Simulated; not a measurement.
# Pd6Cm2, PBE: a self-consistent calculation at fixed positions

Program: an electronic-structure code (development build), plane waves with its own PAW datasets. The cell is strained, with displaced atoms. It was generated, and needn't be a real material.

## Input

Lengths are in Å, energies in eV and positions fractional. Keys for the starting density, mixing and convergence are left out.

```yaml
crystal:
  lattice:
    - [8.469903, 0.007561, -0.045331]
    - [0.003781, 4.150583, -0.048655]
    - [-0.022665, -0.048655, 4.065932]
  atoms:
    - { symbol: Pd, position: [0.027622, 0.521261, 0.480555], spin: 1.0 }
    - { symbol: Pd, position: [0.460452, 0.562368, 0.431916], spin: -1.0 }
    - { symbol: Pd, position: [0.260076, 0.113103, 0.524443], spin: 1.0 }
    - { symbol: Pd, position: [0.771818, 0.022875, 0.486423], spin: -1.0 }
    - { symbol: Pd, position: [0.26805, 0.422714, 0.031737], spin: 1.0 }
    - { symbol: Pd, position: [0.761003, 0.507389, 0.020767], spin: -1.0 }
    - { symbol: Cm, position: [0.966026, 0.990705, 0.035034], spin: 7.0 }
    - { symbol: Cm, position: [0.506127, 0.054133, 0.007848], spin: -7.0 }
kpoints:
  mp_grid: { grid: [2, 4, 5], shift: [0.5, 0.5, 0.0] }
magnetization:
  spin_polarized: true
scf:
  occupations: { method: fermi_dirac, width: 0.0593 }
hamiltonian:
  pseudopotentials: { kind: paw }
  xc: pbe
basis:
  ecutwfc: 420
```

## Result

- Free energy: -74228.1137 eV per cell, -9278.5142 eV per atom (its zero depends on the PAW datasets)
- Energy extrapolated to zero smearing: -74228.0834 eV per cell
- Valence electrons: 144
- k-points at the start of the run: 20
- Spin: collinear
- Total spin moment of the cell: about 0.0 μB

Electrons near each atom are the smooth valence density's integral over a sphere (radii in Å: Pd 1.40, Cm 1.40). The spheres may overlap, only waves up to 11 Å⁻¹ are summed, and the values aren't ionic charges. The spin moments are the program's own, from other spheres that don't overlap.

| Atom | Electrons | Spin moment, μB |
|---|---|---|
| Pd 1 | 17.36 | 0.04 |
| Pd 2 | 17.55 | -0.03 |
| Pd 3 | 17.62 | 0.00 |
| Pd 4 | 17.46 | 0.04 |
| Pd 5 | 17.76 | -0.02 |
| Pd 6 | 17.39 | 0.02 |
| Cm 7 | 15.71 | 6.34 |
| Cm 8 | 15.64 | -6.38 |

Long-wave Fourier components of the smooth valence density, as its integral over the cell times exp(-iG·r), in electrons:

| h k l | d, Å | Re | Im |
|---|---|---|---|
| 1 0 0 | 8.470 | 0.41 | -3.05 |
| 2 0 0 | 4.235 | -5.93 | 17.2 |
| 0 1 0 | 4.150 | -4.88 | -13.4 |
| 0 0 1 | 4.065 | -2.61 | -14.6 |
| 1 1 0 | 3.729 | -11.2 | 12.0 |
| 1 -1 0 | 3.724 | 13.1 | 7.25 |
| 1 0 -1 | 3.680 | -4.56 | 6.50 |
| 1 0 1 | 3.649 | -2.15 | 10.0 |
| 2 1 0 | 2.966 | -0.42 | 18.8 |
| 2 -1 0 | 2.962 | -1.50 | -14.1 |
| 2 0 -1 | 2.949 | -5.53 | 6.57 |
| 0 1 -1 | 2.939 | -4.22 | -11.0 |
| 2 0 1 | 2.917 | 1.17 | -3.38 |
| 0 1 1 | 2.870 | -0.35 | 3.28 |

This state isn't known to be the ground state. An open f shell has many self-consistent states, and a run often ends in a higher one.
